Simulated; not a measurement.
# ErNi5, a composed functional: a self-consistent calculation at fixed positions

Program: an electronic-structure code (development build), plane waves with its own PAW datasets. The cell is a known structure type with other elements put in, at an estimated volume. It was generated, and needn't be a real material.

## Input

Lengths are in Å, energies in eV and positions fractional. Keys for the starting density, mixing and convergence are left out.

```yaml
crystal:
  lattice:
    - [2.500978, 4.331817, 0.0]
    - [-2.500978, 4.331817, 0.0]
    - [0.0, 0.0, 3.88515]
  atoms:
    - { symbol: Er, position: [0.0, 0.0, 0.0] }
    - { symbol: Ni, position: [0.3333, 0.3334, 0.0] }
    - { symbol: Ni, position: [0.6666, 0.6667, 0.0] }
    - { symbol: Ni, position: [0.5, 0.5, 0.5] }
    - { symbol: Ni, position: [0.5, 0.0, 0.5] }
    - { symbol: Ni, position: [0.0, 0.5, 0.5] }
kpoints:
  mp_grid: { grid: [4, 4, 5], shift: [0.0, 0.0, 0.5] }
magnetization:
  spin_polarized: false
scf:
  occupations: { method: fermi_dirac }
  lower_state_search: "off"
hamiltonian:
  pseudopotentials: { kind: paw }
  xc: { exchange: { rpbe: 0.84, b88: 0.16 }, correlation: lda }
basis:
  ecutwfc: 420
```

## Result

- Free energy: -41560.2159 eV per cell, -6926.7026 eV per atom (its zero depends on the PAW datasets)
- Energy extrapolated to zero smearing: -41559.7976 eV per cell
- Valence electrons: 112
- k-points at the start of the run: 21
- Spin: not polarised

Electrons near each atom are the smooth valence density's integral over a sphere (radii in Å: Er 1.40, Ni 1.38). The spheres may overlap, only waves up to 11 Å⁻¹ are summed, and the values aren't ionic charges.

| Atom | Electrons |
|---|---|
| Er 1 | 20.08 |
| Ni 2 | 17.82 |
| Ni 3 | 17.82 |
| Ni 4 | 17.86 |
| Ni 5 | 17.86 |
| Ni 6 | 17.86 |

Long-wave Fourier components of the smooth valence density, as its integral over the cell times exp(-iG·r), in electrons:

| h k l | d, Å | Re | Im |
|---|---|---|---|
| 0 1 0 | 4.332 | -13.7 | 0.00 |
| 1 0 0 | 4.332 | -13.7 | 0.00 |
| 1 1 0 | 4.332 | -13.7 | 0.00 |
| 0 0 1 | 3.885 | 1.71 | 0.00 |
| 0 1 1 | 2.892 | 14.2 | 0.00 |
| 0 1 -1 | 2.892 | 14.2 | 0.00 |
| 1 0 1 | 2.892 | 14.2 | 0.00 |
| 1 0 -1 | 2.892 | 14.2 | 0.00 |
| 1 1 1 | 2.892 | 14.2 | 0.00 |
| 1 1 -1 | 2.892 | 14.2 | 0.00 |
| 1 -1 0 | 2.501 | 25.0 | 0.02 |
| 1 2 0 | 2.501 | 25.0 | -0.01 |
| 2 1 0 | 2.501 | 25.0 | 0.01 |
| 0 2 0 | 2.166 | 33.5 | 0.01 |

This state isn't known to be the ground state.
